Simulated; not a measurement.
# La2Sb2B2, BLYP: a self-consistent calculation at fixed positions

Program: an electronic-structure code (development build), plane waves with its own PAW datasets. The cell is a known structure type with other elements put in, at an estimated volume, with no exact symmetry. It was generated, and needn't be a real material.

## Input

Lengths are in Å, energies in eV and positions fractional. Keys for the starting density, mixing and convergence are left out.

```yaml
crystal:
  lattice:
    - [3.87709842, 0.02452739, -0.03856633]
    - [0.02452739, 4.01556262, 0.04193668]
    - [-0.07860901, 0.08547953, 7.9807803]
  atoms:
    - { symbol: La, position: [0.014178, 0.490831, 0.287042] }
    - { symbol: La, position: [0.474428, 0.013719, 0.705854] }
    - { symbol: Sb, position: [0.968468, 0.990811, 0.002818] }
    - { symbol: Sb, position: [0.550175, 0.501932, 0.988413] }
    - { symbol: B, position: [0.005436, 0.499181, 0.656104] }
    - { symbol: B, position: [0.493465, 0.956716, 0.357631] }
kpoints:
  mp_grid: { grid: [5, 5, 3], shift: [0.0, 0.5, 0.0] }
magnetization:
  spin_polarized: false
scf:
  occupations: { method: fermi_dirac, width: 0.0352 }
  lower_state_search: "off"
hamiltonian:
  pseudopotentials: { kind: paw }
  xc: blyp
basis:
  ecutwfc: 420
```

## Result

- Free energy: -25847.8339 eV per cell, -4307.9723 eV per atom (its zero depends on the PAW datasets)
- Energy extrapolated to zero smearing: -25847.8205 eV per cell
- Valence electrons: 58
- k-points at the start of the run: 38
- Spin: not polarised

Electrons near each atom are the smooth valence density's integral over a sphere (radii in Å: La 1.40, Sb 1.40, B 1.15). The spheres may overlap, only waves up to 11 Å⁻¹ are summed, and the values aren't ionic charges.

| Atom | Electrons |
|---|---|
| La 1 | 8.42 |
| La 2 | 8.44 |
| Sb 3 | 13.60 |
| Sb 4 | 13.60 |
| B 5 | 2.37 |
| B 6 | 2.37 |

Long-wave Fourier components of the smooth valence density, as its integral over the cell times exp(-iG·r), in electrons:

| h k l | d, Å | Re | Im |
|---|---|---|---|
| 0 0 1 | 7.978 | 19.4 | 0.79 |
| 0 1 0 | 4.015 | -0.07 | 0.43 |
| 0 0 2 | 3.989 | 9.81 | 0.81 |
| 1 0 0 | 3.876 | 0.35 | 3.81 |
| 0 1 1 | 3.617 | 0.23 | 7.25 |
| 0 1 -1 | 3.556 | -0.84 | -5.88 |
| 1 0 -1 | 3.514 | 0.49 | 13.5 |
| 1 0 1 | 3.459 | 0.80 | -2.42 |
| 0 1 2 | 2.860 | 0.04 | -1.73 |
| 1 0 -2 | 2.808 | 0.40 | 5.40 |
| 1 1 0 | 2.807 | 6.86 | -1.08 |
| 0 1 -2 | 2.800 | 0.83 | 3.59 |
| 1 -1 0 | 2.771 | 7.25 | -1.34 |
| 1 0 2 | 2.753 | -0.48 | 4.49 |

This state isn't known to be the ground state.
